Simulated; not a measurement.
# Ce3GaBr3, PBE: a self-consistent calculation at fixed positions

Program: an electronic-structure code (development build), plane waves with its own PAW datasets. The cell is strained, with displaced atoms. It was generated, and needn't be a real material.

## Input

Lengths are in Å, energies in eV and positions fractional. Keys for the starting density, mixing and convergence are left out.

```yaml
crystal:
  lattice:
    - [6.057903, -0.005469, 0.043702]
    - [-0.005469, 6.073117, -0.09133]
    - [0.043702, -0.09133, 6.117856]
  atoms:
    - { symbol: Ce, position: [0.456056, 0.507925, 0.051077] }
    - { symbol: Ce, position: [0.992036, 0.515428, 0.499713] }
    - { symbol: Ce, position: [0.445268, 0.013767, 0.533513] }
    - { symbol: Ga, position: [0.431094, 0.481639, 0.51138] }
    - { symbol: Br, position: [0.463254, 0.01436, 0.94066] }
    - { symbol: Br, position: [0.972164, 0.53397, 0.012484] }
    - { symbol: Br, position: [0.019321, 0.009858, 0.519879] }
kpoints:
  mp_grid: { grid: [3, 3, 3], shift: [0.5, 0.5, 0.0] }
magnetization:
  spin_polarized: false
scf:
  occupations: { method: fermi_dirac }
  lower_state_search: "off"
hamiltonian:
  pseudopotentials: { kind: paw }
  xc: pbe
basis:
  ecutwfc: 420
```

## Result

- Free energy: -31865.8479 eV per cell, -4552.2640 eV per atom (its zero depends on the PAW datasets)
- Energy extrapolated to zero smearing: -31865.4070 eV per cell
- Valence electrons: 70
- k-points at the start of the run: 14
- Spin: not polarised

Electrons near each atom are the smooth valence density's integral over a sphere (radii in Å: Ce 1.40, Ga 1.40, Br 1.40). The spheres may overlap, only waves up to 11 Å⁻¹ are summed, and the values aren't ionic charges.

| Atom | Electrons |
|---|---|
| Ce 1 | 9.33 |
| Ce 2 | 9.37 |
| Ce 3 | 9.53 |
| Ga 4 | 12.23 |
| Br 5 | 6.26 |
| Br 6 | 6.14 |
| Br 7 | 6.23 |

Long-wave Fourier components of the smooth valence density, as its integral over the cell times exp(-iG·r), in electrons:

| h k l | d, Å | Re | Im |
|---|---|---|---|
| 0 0 1 | 6.115 | -16.2 | 2.19 |
| 0 1 0 | 6.071 | -15.3 | -0.49 |
| 1 0 0 | 6.057 | -13.5 | -11.2 |
| 0 1 -1 | 4.374 | -1.30 | -3.40 |
| 1 0 1 | 4.335 | -0.62 | 3.77 |
| 1 -1 0 | 4.291 | -0.45 | -1.81 |
| 1 1 0 | 4.285 | -2.34 | 4.51 |
| 1 0 -1 | 4.273 | -2.03 | 6.55 |
| 0 1 1 | 4.245 | 0.14 | 7.94 |
| 1 -1 1 | 3.566 | -2.26 | -3.09 |
| 1 1 -1 | 3.527 | -3.06 | 0.62 |
| 1 1 1 | 3.491 | -1.77 | -5.35 |
| 1 -1 -1 | 3.462 | -4.78 | 2.37 |
| 0 0 2 | 3.058 | 29.9 | -5.08 |

This state isn't known to be the ground state.
